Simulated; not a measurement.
# Re2Pb2Cl2O8, r2SCAN: a self-consistent calculation at fixed positions

Program: an electronic-structure code (development build), plane waves with its own PAW datasets. The cell is strained, with displaced atoms. It was generated, and needn't be a real material.

## Input

Lengths are in Å, energies in eV and positions fractional. Keys for the starting density, mixing and convergence are left out.

```yaml
crystal:
  lattice:
    - [5.56259, -0.00657, 0.021715]
    - [-0.010917, 9.82094, 0.070729]
    - [0.017072, 0.033462, 4.500482]
  atoms:
    - { symbol: Re, position: [0.001524, 0.132085, 0.23893] }
    - { symbol: Re, position: [0.502857, 0.8682, 0.752976] }
    - { symbol: Pb, position: [0.498864, 0.320618, 0.711571] }
    - { symbol: Pb, position: [0.003126, 0.677022, 0.213907] }
    - { symbol: Cl, position: [0.494464, 0.535902, 0.156389] }
    - { symbol: Cl, position: [0.003942, 0.466526, 0.654576] }
    - { symbol: O, position: [0.003574, 0.960865, 0.144161] }
    - { symbol: O, position: [0.498529, 0.045036, 0.645536] }
    - { symbol: O, position: [0.245301, 0.224768, 0.143455] }
    - { symbol: O, position: [0.250925, 0.773879, 0.63357] }
    - { symbol: O, position: [0.745935, 0.21996, 0.140513] }
    - { symbol: O, position: [0.754736, 0.779047, 0.63761] }
    - { symbol: O, position: [0.998055, 0.131837, 0.62489] }
    - { symbol: O, position: [0.504218, 0.8657, 0.120368] }
kpoints:
  mp_grid: { grid: [3, 2, 4], shift: [0.0, 0.0, 0.0] }
magnetization:
  spin_polarized: false
scf:
  occupations: { method: fermi_dirac }
  lower_state_search: "off"
hamiltonian:
  pseudopotentials: { kind: paw }
  xc: r2scan
basis:
  ecutwfc: 500
```

## Result

- Free energy: -52321.2359 eV per cell, -3737.2311 eV per atom (its zero depends on the PAW datasets)
- Energy extrapolated to zero smearing: -52321.2359 eV per cell
- Valence electrons: 120
- k-points at the start of the run: 14
- Spin: not polarised

Electrons near each atom are the smooth valence density's integral over a sphere (radii in Å: Re 1.40, Pb 1.40, Cl 1.28, O 0.95). The spheres may overlap, only waves up to 11 Å⁻¹ are summed, and the values aren't ionic charges.

| Atom | Electrons |
|---|---|
| Re 1 | 15.79 |
| Re 2 | 15.60 |
| Pb 3 | 11.66 |
| Pb 4 | 11.67 |
| Cl 5 | 6.20 |
| Cl 6 | 6.20 |
| O 7 | 5.76 |
| O 8 | 5.69 |
| O 9 | 5.86 |
| O 10 | 5.74 |
| O 11 | 5.80 |
| O 12 | 5.78 |
| O 13 | 5.75 |
| O 14 | 5.86 |

Long-wave Fourier components of the smooth valence density, as its integral over the cell times exp(-iG·r), in electrons:

| h k l | d, Å | Re | Im |
|---|---|---|---|
| 0 1 0 | 9.820 | 17.8 | -0.14 |
| 1 0 0 | 5.562 | 0.19 | -0.50 |
| 0 2 0 | 4.910 | -17.1 | -0.90 |
| 1 -1 0 | 4.845 | 0.10 | 6.02 |
| 1 1 0 | 4.835 | -0.12 | -4.39 |
| 0 0 1 | 4.500 | 0.53 | -0.14 |
| 0 1 1 | 4.114 | -4.12 | -0.94 |
| 0 1 -1 | 4.068 | 5.62 | -1.35 |
| 1 -2 0 | 3.685 | 0.85 | 33.6 |
| 1 2 0 | 3.677 | 0.00 | -33.6 |
| 1 0 1 | 3.512 | -1.94 | -28.4 |
| 1 0 -1 | 3.485 | -0.90 | 28.5 |
| 0 2 1 | 3.342 | -26.9 | 0.33 |
| 1 1 1 | 3.317 | 3.54 | -15.3 |

This state isn't known to be the ground state.
